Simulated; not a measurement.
# NiZn, PBE: a self-consistent calculation at fixed positions

Program: an electronic-structure code (development build), plane waves with its own PAW datasets. The cell is a known structure type with other elements put in, then strained and with its atoms displaced. It was generated, and needn't be a real material.

## Input

Lengths are in Å, energies in eV and positions fractional. Keys for the starting density, mixing and convergence are left out.

```yaml
crystal:
  lattice:
    - [0.020394, 2.405512, 2.385137]
    - [2.388025, 0.02838, 2.377151]
    - [2.401425, 2.410926, 0.01498]
  atoms:
    - { symbol: Ni, position: [0.002644, 0.001674, 0.972583] }
    - { symbol: Zn, position: [0.499959, 0.497416, 0.517283] }
kpoints:
  mp_grid: { grid: [7, 7, 6], shift: [0.5, 0.0, 0.0] }
magnetization:
  spin_polarized: false
scf:
  occupations: { method: fermi_dirac }
  lower_state_search: "off"
hamiltonian:
  pseudopotentials: { kind: paw }
  xc: pbe
basis:
  ecutwfc: 420
```

## Result

- Free energy: -9158.2509 eV per cell, -4579.1255 eV per atom (its zero depends on the PAW datasets)
- Energy extrapolated to zero smearing: -9158.2344 eV per cell
- Valence electrons: 30
- k-points at the start of the run: 148
- Spin: not polarised

Electrons near each atom are the smooth valence density's integral over a sphere (radii in Å: Ni 1.38, Zn 1.40). The spheres may overlap, only waves up to 11 Å⁻¹ are summed, and the values aren't ionic charges.

| Atom | Electrons |
|---|---|
| Ni 1 | 17.69 |
| Zn 2 | 11.60 |

Long-wave Fourier components of the smooth valence density, as its integral over the cell times exp(-iG·r), in electrons:

| h k l | d, Å | Re | Im |
|---|---|---|---|
| 1 1 1 | 2.777 | 4.94 | 2.65 |
| 0 0 1 | 2.754 | 4.88 | 3.13 |
| 1 0 0 | 2.746 | 5.02 | -0.22 |
| 0 1 0 | 2.734 | 5.01 | -0.27 |
| 1 0 1 | 2.394 | 19.1 | 1.07 |
| 0 1 1 | 2.384 | 19.0 | 1.25 |
| 1 1 0 | 2.374 | 19.1 | -0.20 |
| 1 1 2 | 1.701 | 14.0 | 1.74 |
| 2 1 1 | 1.694 | 14.4 | 0.66 |
| 1 2 1 | 1.685 | 14.3 | 0.79 |
| 1 0 -1 | 1.680 | 14.2 | -1.09 |
| 1 -1 0 | 1.677 | 14.4 | -0.14 |
| 0 1 -1 | 1.677 | 14.2 | -0.95 |
| 2 1 2 | 1.452 | 2.65 | 3.16 |

This state isn't known to be the ground state.
